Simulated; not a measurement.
# Cs2Se6Tb2Zn2, a composed functional: a self-consistent calculation at fixed positions

Program: an electronic-structure code (development build), plane waves with its own PAW datasets. The cell is disordered. It was generated, and needn't be a real material.

## Input

Lengths are in Å, energies in eV and positions fractional. Keys for the starting density, mixing and convergence are left out.

```yaml
crystal:
  lattice:
    - [7.284665, 0.336119, -1.584866]
    - [0.190686, 7.74355, 0.576806]
    - [-0.64201, -0.548522, 7.171337]
  atoms:
    - { symbol: Cs, position: [0.310765, 0.993533, 0.267105] }
    - { symbol: Cs, position: [0.673757, 0.672881, 0.759274] }
    - { symbol: Se, position: [0.659282, 0.232944, 0.875934] }
    - { symbol: Se, position: [0.801592, 0.967365, 0.161825] }
    - { symbol: Tb, position: [0.163772, 0.794344, 0.739931] }
    - { symbol: Tb, position: [0.144043, 0.498662, 0.148581] }
    - { symbol: Se, position: [0.894206, 0.566193, 0.417838] }
    - { symbol: Se, position: [0.819236, 0.065262, 0.631798] }
    - { symbol: Se, position: [0.017599, 0.350565, 0.72551] }
    - { symbol: Se, position: [0.546286, 0.606106, 0.173482] }
    - { symbol: Zn, position: [0.66832, 0.286364, 0.328697] }
    - { symbol: Zn, position: [0.359597, 0.350389, 0.574105] }
kpoints:
  mp_grid: { grid: [3, 3, 3], shift: [0.0, 0.0, 0.0] }
magnetization:
  spin_polarized: false
scf:
  occupations: { method: fermi_dirac, width: 0.102 }
  lower_state_search: standard
hamiltonian:
  pseudopotentials: { kind: paw }
  xc: { exchange: r2scan, correlation: pbe }
basis:
  ecutwfc: 500
```

## Result

- Free energy: -70789.1610 eV per cell, -5899.0967 eV per atom (its zero depends on the PAW datasets)
- Energy extrapolated to zero smearing: -70788.8703 eV per cell
- Valence electrons: 176
- k-points at the start of the run: 14
- Spin: not polarised

Electrons near each atom are the smooth valence density's integral over a sphere (radii in Å: Cs 1.40, Se 1.40, Tb 1.40, Zn 1.40). The spheres may overlap, only waves up to 11 Å⁻¹ are summed, and the values aren't ionic charges.

| Atom | Electrons |
|---|---|
| Cs 1 | 6.69 |
| Cs 2 | 6.70 |
| Se 3 | 14.83 |
| Se 4 | 14.79 |
| Tb 5 | 16.68 |
| Tb 6 | 16.66 |
| Se 7 | 14.97 |
| Se 8 | 14.92 |
| Se 9 | 14.93 |
| Se 10 | 14.96 |
| Zn 11 | 10.82 |
| Zn 12 | 10.95 |

Long-wave Fourier components of the smooth valence density, as its integral over the cell times exp(-iG·r), in electrons:

| h k l | d, Å | Re | Im |
|---|---|---|---|
| 0 1 0 | 7.756 | -22.1 | -11.4 |
| 1 0 0 | 7.106 | 15.8 | 25.1 |
| 0 0 1 | 6.885 | -6.42 | 1.33 |
| 1 0 -1 | 5.915 | -18.4 | -18.5 |
| 1 1 0 | 5.387 | 15.3 | 25.9 |
| 0 1 1 | 5.181 | 16.0 | 21.7 |
| 0 1 -1 | 5.117 | -9.59 | -5.89 |
| 1 -1 0 | 5.103 | -18.8 | 12.8 |
| 1 1 -1 | 4.784 | 9.13 | -11.6 |
| 1 -1 -1 | 4.627 | -3.66 | 28.3 |
| 1 0 1 | 4.335 | -2.90 | 14.8 |
| 0 2 0 | 3.878 | 8.23 | 1.01 |
| 1 1 1 | 3.852 | 8.77 | 15.8 |
| 1 -1 1 | 3.720 | -1.33 | 1.54 |

This state isn't known to be the ground state.
